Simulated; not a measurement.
# PdHf, PBE: a self-consistent calculation at fixed positions

Program: an electronic-structure code (development build), plane waves with its own PAW datasets. The cell is a known structure type with other elements put in, at an estimated volume. It was generated, and needn't be a real material.

## Input

Lengths are in Å, energies in eV and positions fractional. Keys for the starting density, mixing and convergence are left out.

```yaml
crystal:
  lattice:
    - [3.248499, 0.0, 0.0]
    - [0.0, 3.248499, 0.0]
    - [0.0, 0.0, 3.248499]
  atoms:
    - { symbol: Pd, position: [0.5, 0.5, 0.5] }
    - { symbol: Hf, position: [0.0, 0.0, 0.0] }
kpoints:
  mp_grid: { grid: [6, 6, 6], shift: [0.0, 0.0, 0.0] }
magnetization:
  spin_polarized: false
scf:
  occupations: { method: fermi_dirac, width: 0.011 }
  lower_state_search: "off"
hamiltonian:
  pseudopotentials: { kind: paw }
  xc: pbe
basis:
  ecutwfc: 420
```

## Result

- Free energy: -22695.2632 eV per cell, -11347.6316 eV per atom (its zero depends on the PAW datasets)
- Energy extrapolated to zero smearing: -22695.2615 eV per cell
- Valence electrons: 44
- k-points at the start of the run: 20
- Spin: not polarised

Electrons near each atom are the smooth valence density's integral over a sphere (radii in Å: Pd 1.40, Hf 1.40). The spheres may overlap, only waves up to 11 Å⁻¹ are summed, and the values aren't ionic charges.

| Atom | Electrons |
|---|---|
| Pd 1 | 17.57 |
| Hf 2 | 24.06 |

Long-wave Fourier components of the smooth valence density, as its integral over the cell times exp(-iG·r), in electrons:

| h k l | d, Å | Re | Im |
|---|---|---|---|
| 0 0 1 | 3.248 | 5.89 | 0.00 |
| 0 1 0 | 3.248 | 5.89 | 0.00 |
| 1 0 0 | 3.248 | 5.89 | 0.00 |
| 0 1 1 | 2.297 | 22.9 | 0.00 |
| 0 1 -1 | 2.297 | 22.9 | 0.00 |
| 1 0 1 | 2.297 | 22.9 | 0.00 |
| 1 0 -1 | 2.297 | 22.9 | 0.00 |
| 1 1 0 | 2.297 | 22.9 | 0.00 |
| 1 -1 0 | 2.297 | 22.9 | 0.00 |
| 1 1 1 | 1.875 | 4.66 | 0.00 |
| 1 1 -1 | 1.875 | 4.66 | 0.00 |
| 1 -1 1 | 1.875 | 4.66 | 0.00 |
| 1 -1 -1 | 1.875 | 4.66 | 0.00 |
| 0 0 2 | 1.624 | 14.1 | 0.00 |

This state isn't known to be the ground state.
